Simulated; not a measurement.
# Pd2Cl2, PBE: a self-consistent calculation at fixed positions

Program: an electronic-structure code (development build), plane waves with its own PAW datasets. The cell is a known structure type with other elements put in, at an estimated volume. It was generated, and needn't be a real material.

## Input

Lengths are in Å, energies in eV and positions fractional. Keys for the starting density, mixing and convergence are left out.

```yaml
crystal:
  lattice:
    - [0.0, 4.162852, 0.0]
    - [4.162852, 0.0, 0.0]
    - [2.081426, 2.081426, -4.968566]
  atoms:
    - { symbol: Pd, position: [0.116, 0.116, 0.768] }
    - { symbol: Pd, position: [0.884, 0.884, 0.232] }
    - { symbol: Cl, position: [0.347, 0.347, 0.306] }
    - { symbol: Cl, position: [0.653, 0.653, 0.694] }
kpoints:
  mp_grid: { grid: [5, 5, 4], shift: [0.5, 0.5, 0.0] }
magnetization:
  spin_polarized: false
scf:
  occupations: { method: fermi_dirac, width: 0.0523 }
  lower_state_search: "off"
hamiltonian:
  pseudopotentials: { kind: paw }
  xc: pbe
basis:
  ecutwfc: 420
```

## Result

- Free energy: -16103.4874 eV per cell, -4025.8719 eV per atom (its zero depends on the PAW datasets)
- Energy extrapolated to zero smearing: -16103.4751 eV per cell
- Valence electrons: 50
- k-points at the start of the run: 33
- Spin: not polarised

Electrons near each atom are the smooth valence density's integral over a sphere (radii in Å: Pd 1.40, Cl 1.28). The spheres may overlap, only waves up to 11 Å⁻¹ are summed, and the values aren't ionic charges.

| Atom | Electrons |
|---|---|
| Pd 1 | 17.20 |
| Pd 2 | 17.20 |
| Cl 3 | 6.18 |
| Cl 4 | 6.18 |

Long-wave Fourier components of the smooth valence density, as its integral over the cell times exp(-iG·r), in electrons:

| h k l | d, Å | Re | Im |
|---|---|---|---|
| 0 0 1 | 4.969 | -0.33 | 0.00 |
| 0 1 0 | 3.840 | 15.1 | 0.00 |
| 0 1 1 | 3.840 | 15.1 | 0.00 |
| 1 0 0 | 3.840 | 15.1 | 0.00 |
| 1 0 1 | 3.840 | 15.1 | 0.00 |
| 1 1 1 | 2.944 | 29.7 | 0.00 |
| 1 -1 0 | 2.944 | 29.7 | 0.00 |
| 0 1 2 | 2.592 | -6.56 | 0.00 |
| 0 1 -1 | 2.592 | -6.56 | 0.00 |
| 1 0 2 | 2.592 | -6.56 | 0.00 |
| 1 0 -1 | 2.592 | -6.56 | 0.00 |
| 1 1 0 | 2.533 | 0.51 | 0.00 |
| 1 1 2 | 2.533 | 0.51 | 0.00 |
| 1 -1 1 | 2.533 | 0.51 | 0.00 |

This state isn't known to be the ground state.
